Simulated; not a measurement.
# Ni2C2O6, r2SCAN: a self-consistent calculation at fixed positions

Program: an electronic-structure code (development build), plane waves with its own PAW datasets. The cell is strained, with displaced atoms. It was generated, and needn't be a real material.

## Input

Lengths are in Å, energies in eV and positions fractional. Keys for the starting density, mixing and convergence are left out.

```yaml
crystal:
  lattice:
    - [2.249469, 3.897296, 0.000403]
    - [-2.260236, 3.903513, -0.002942]
    - [-2.253077, 1.301675, 4.79236]
  atoms:
    - { symbol: Ni, position: [0.011528, 0.994336, 0.973072] }
    - { symbol: Ni, position: [0.50711, 0.973082, 0.511783] }
    - { symbol: C, position: [0.244605, 0.522503, 0.73097] }
    - { symbol: C, position: [0.747099, 0.507146, 0.257508] }
    - { symbol: O, position: [0.518923, 0.249415, 0.754652] }
    - { symbol: O, position: [0.246105, 0.780006, 0.754196] }
    - { symbol: O, position: [0.983514, 0.504879, 0.748307] }
    - { symbol: O, position: [0.480929, 0.761027, 0.250163] }
    - { symbol: O, position: [0.75851, 0.187079, 0.246594] }
    - { symbol: O, position: [0.029941, 0.511124, 0.239561] }
kpoints:
  mp_grid: { grid: [5, 5, 4], shift: [0.0, 0.0, 0.5] }
magnetization:
  spin_polarized: false
scf:
  occupations: { method: fermi_dirac, width: 0.0125 }
  lower_state_search: "off"
hamiltonian:
  pseudopotentials: { kind: paw }
  xc: r2scan
basis:
  ecutwfc: 500
```

## Result

- Free energy: -15598.7118 eV per cell, -1559.8712 eV per atom (its zero depends on the PAW datasets)
- Energy extrapolated to zero smearing: -15598.7097 eV per cell
- Valence electrons: 80
- k-points at the start of the run: 50
- Spin: not polarised

Electrons near each atom are the smooth valence density's integral over a sphere (radii in Å: Ni 1.38, C 1.06, O 0.95). The spheres may overlap, only waves up to 11 Å⁻¹ are summed, and the values aren't ionic charges.

| Atom | Electrons |
|---|---|
| Ni 1 | 18.02 |
| Ni 2 | 17.73 |
| C 3 | 6.99 |
| C 4 | 6.08 |
| O 5 | 6.18 |
| O 6 | 6.17 |
| O 7 | 6.14 |
| O 8 | 6.21 |
| O 9 | 5.80 |
| O 10 | 6.00 |

Long-wave Fourier components of the smooth valence density, as the integral over the cell of the density times exp(-iG·r), in electrons:

| h k l | d, Å | Re | Im |
|---|---|---|---|
| 0 0 1 | 4.795 | 0.03 | 3.80 |
| 0 1 1 | 3.771 | 0.35 | 0.13 |
| 1 1 0 | 3.765 | 0.93 | -0.60 |
| 1 0 0 | 3.765 | 0.35 | -0.82 |
| 0 1 0 | 3.437 | 17.4 | 4.05 |
| 1 1 1 | 3.428 | 18.3 | 3.33 |
| 1 0 -1 | 3.427 | 16.7 | -2.94 |
| 1 0 1 | 2.645 | 34.7 | -0.19 |
| 1 1 -1 | 2.645 | 33.0 | -0.55 |
| 0 1 2 | 2.644 | 33.3 | 4.77 |
| 0 0 2 | 2.397 | -2.31 | 1.70 |
| 0 1 -1 | 2.319 | -0.14 | -3.54 |
| 1 1 2 | 2.314 | -0.66 | 3.14 |
| 1 0 -2 | 2.314 | -0.90 | -4.81 |

This state isn't known to be the ground state. Spin polarisation was switched off, and a magnetic state may lie much lower.
